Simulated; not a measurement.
# Y2Mn2O6, a composed functional: a self-consistent calculation at fixed positions

Program: an electronic-structure code (development build), plane waves with its own PAW datasets. The cell is strained, with displaced atoms. It was generated, and needn't be a real material.

## Input

Lengths are in Å, energies in eV and positions fractional. Keys for the starting density, mixing and convergence are left out.

```yaml
crystal:
  lattice:
    - [1.792864, 3.148999, 0.007549]
    - [-3.616125, 0.017544, 0.003506]
    - [-0.010966, 0.033595, 11.56944]
  atoms:
    - { symbol: "Y", position: [0.957548, 0.964853, 0.998339] }
    - { symbol: "Y", position: [0.984932, 0.013095, 0.500315] }
    - { symbol: Mn, position: [0.680517, 0.316615, 0.252477] }
    - { symbol: Mn, position: [0.308591, 0.656789, 0.735744] }
    - { symbol: O, position: [0.973461, 0.010465, 0.261416] }
    - { symbol: O, position: [0.036247, 0.007731, 0.751951] }
    - { symbol: O, position: [0.639037, 0.382547, 0.088136] }
    - { symbol: O, position: [0.367349, 0.634098, 0.581498] }
    - { symbol: O, position: [0.643614, 0.320025, 0.412073] }
    - { symbol: O, position: [0.359841, 0.695661, 0.899767] }
kpoints:
  mp_grid: { grid: [6, 6, 2], shift: [0.0, 0.5, 0.5] }
magnetization:
  spin_polarized: false
scf:
  occupations: { method: fermi_dirac }
  lower_state_search: "off"
hamiltonian:
  pseudopotentials: { kind: paw }
  xc: { exchange: { rpbe: 0.77, slater: 0.23 }, correlation: lda }
basis:
  ecutwfc: 420
```

## Result

- Free energy: -18987.0266 eV per cell, -1898.7027 eV per atom (its zero depends on the PAW datasets)
- Energy extrapolated to zero smearing: -18986.7645 eV per cell
- Valence electrons: 88
- k-points at the start of the run: 36
- Spin: not polarised

Electrons near each atom are the smooth valence density's integral over a sphere (radii in Å: Y 1.40, Mn 1.40, O 0.95). The spheres may overlap, only waves up to 11 Å⁻¹ are summed, and the values aren't ionic charges.

| Atom | Electrons |
|---|---|
| Y 1 | 8.95 |
| Y 2 | 9.01 |
| Mn 3 | 15.03 |
| Mn 4 | 15.11 |
| O 5 | 5.61 |
| O 6 | 5.59 |
| O 7 | 5.76 |
| O 8 | 5.84 |
| O 9 | 5.78 |
| O 10 | 5.74 |

Long-wave Fourier components of the smooth valence density, as its integral over the cell times exp(-iG·r), in electrons:

| h k l | d, Å | Re | Im |
|---|---|---|---|
| 0 0 1 | 11.569 | -2.24 | 0.26 |
| 0 0 2 | 5.785 | -10.6 | -0.25 |
| 0 0 3 | 3.856 | 2.69 | 0.31 |
| 1 0 0 | 3.158 | -0.39 | 1.62 |
| 0 1 0 | 3.151 | -0.12 | -0.10 |
| 1 -1 0 | 3.125 | 1.77 | 1.90 |
| 1 0 1 | 3.051 | 28.6 | 2.08 |
| 0 1 1 | 3.044 | -25.9 | 1.42 |
| 1 0 -1 | 3.042 | -28.2 | 1.10 |
| 0 1 -1 | 3.037 | 26.6 | 3.42 |
| 1 -1 1 | 3.018 | -23.0 | -2.10 |
| 1 -1 -1 | 3.016 | 24.1 | -3.14 |
| 0 0 4 | 2.892 | 27.3 | 0.33 |
| 1 0 2 | 2.778 | 2.24 | 3.63 |

This state isn't known to be the ground state.
